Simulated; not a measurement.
# In4Sr2Si4, PBE: a self-consistent calculation at fixed positions

Program: an electronic-structure code (development build), plane waves with its own PAW datasets. The cell is a known structure type with other elements put in, then strained and with its atoms displaced. It was generated, and needn't be a real material.

## Input

Lengths are in Å, energies in eV and positions fractional. Keys for the starting density, mixing and convergence are left out.

```yaml
crystal:
  lattice:
    - [2.091492, 3.619671, -0.004244]
    - [-2.078415, 3.612121, -0.006168]
    - [0.008251, -0.025783, 17.923831]
  atoms:
    - { symbol: In, position: [0.318832, 0.353329, 0.168621] }
    - { symbol: In, position: [0.67201, 0.671922, 0.67035] }
    - { symbol: In, position: [0.327437, 0.364174, 0.328078] }
    - { symbol: In, position: [0.684152, 0.639463, 0.830601] }
    - { symbol: Sr, position: [0.975918, 0.014893, 0.000498] }
    - { symbol: Sr, position: [0.02817, 0.975547, 0.496806] }
    - { symbol: Si, position: [0.323815, 0.348713, 0.610536] }
    - { symbol: Si, position: [0.668541, 0.670717, 0.113211] }
    - { symbol: Si, position: [0.33098, 0.335382, 0.890247] }
    - { symbol: Si, position: [0.662635, 0.624127, 0.39441] }
kpoints:
  mp_grid: { grid: [5, 5, 1], shift: [0.0, 0.0, 0.5] }
magnetization:
  spin_polarized: false
scf:
  occupations: { method: fermi_dirac }
  lower_state_search: "off"
hamiltonian:
  pseudopotentials: { kind: paw }
  xc: pbe
basis:
  ecutwfc: 420
```

## Result

- Free energy: -32022.3329 eV per cell, -3202.2333 eV per atom (its zero depends on the PAW datasets)
- Energy extrapolated to zero smearing: -32022.2212 eV per cell
- Valence electrons: 88
- k-points at the start of the run: 13
- Spin: not polarised

Electrons near each atom are the smooth valence density's integral over a sphere (radii in Å: In 1.40, Sr 1.40, Si 1.40). The spheres may overlap, only waves up to 11 Å⁻¹ are summed, and the values aren't ionic charges.

| Atom | Electrons |
|---|---|
| In 1 | 11.57 |
| In 2 | 11.53 |
| In 3 | 11.52 |
| In 4 | 11.54 |
| Sr 5 | 8.08 |
| Sr 6 | 8.11 |
| Si 7 | 3.24 |
| Si 8 | 3.28 |
| Si 9 | 3.26 |
| Si 10 | 3.28 |

Long-wave Fourier components of the smooth valence density, as its integral over the cell times exp(-iG·r), in electrons:

| h k l | d, Å | Re | Im |
|---|---|---|---|
| 0 0 1 | 17.924 | 0.19 | -0.23 |
| 0 0 2 | 8.962 | -5.42 | 0.04 |
| 0 0 3 | 5.975 | -0.40 | -0.42 |
| 0 0 4 | 4.481 | -11.9 | 0.68 |
| 1 0 0 | 3.618 | -7.61 | -0.16 |
| 1 1 0 | 3.616 | -7.71 | 0.84 |
| 0 1 0 | 3.607 | -13.5 | 1.05 |
| 0 0 5 | 3.585 | -0.81 | -0.88 |
| 1 0 -1 | 3.547 | 23.9 | 1.68 |
| 1 1 -1 | 3.546 | -23.5 | 1.94 |
| 1 0 1 | 3.546 | -23.0 | 1.82 |
| 1 1 1 | 3.542 | 22.4 | -1.38 |
| 0 1 -1 | 3.537 | 20.6 | -3.10 |
| 0 1 1 | 3.534 | -20.8 | -0.86 |

This state isn't known to be the ground state.
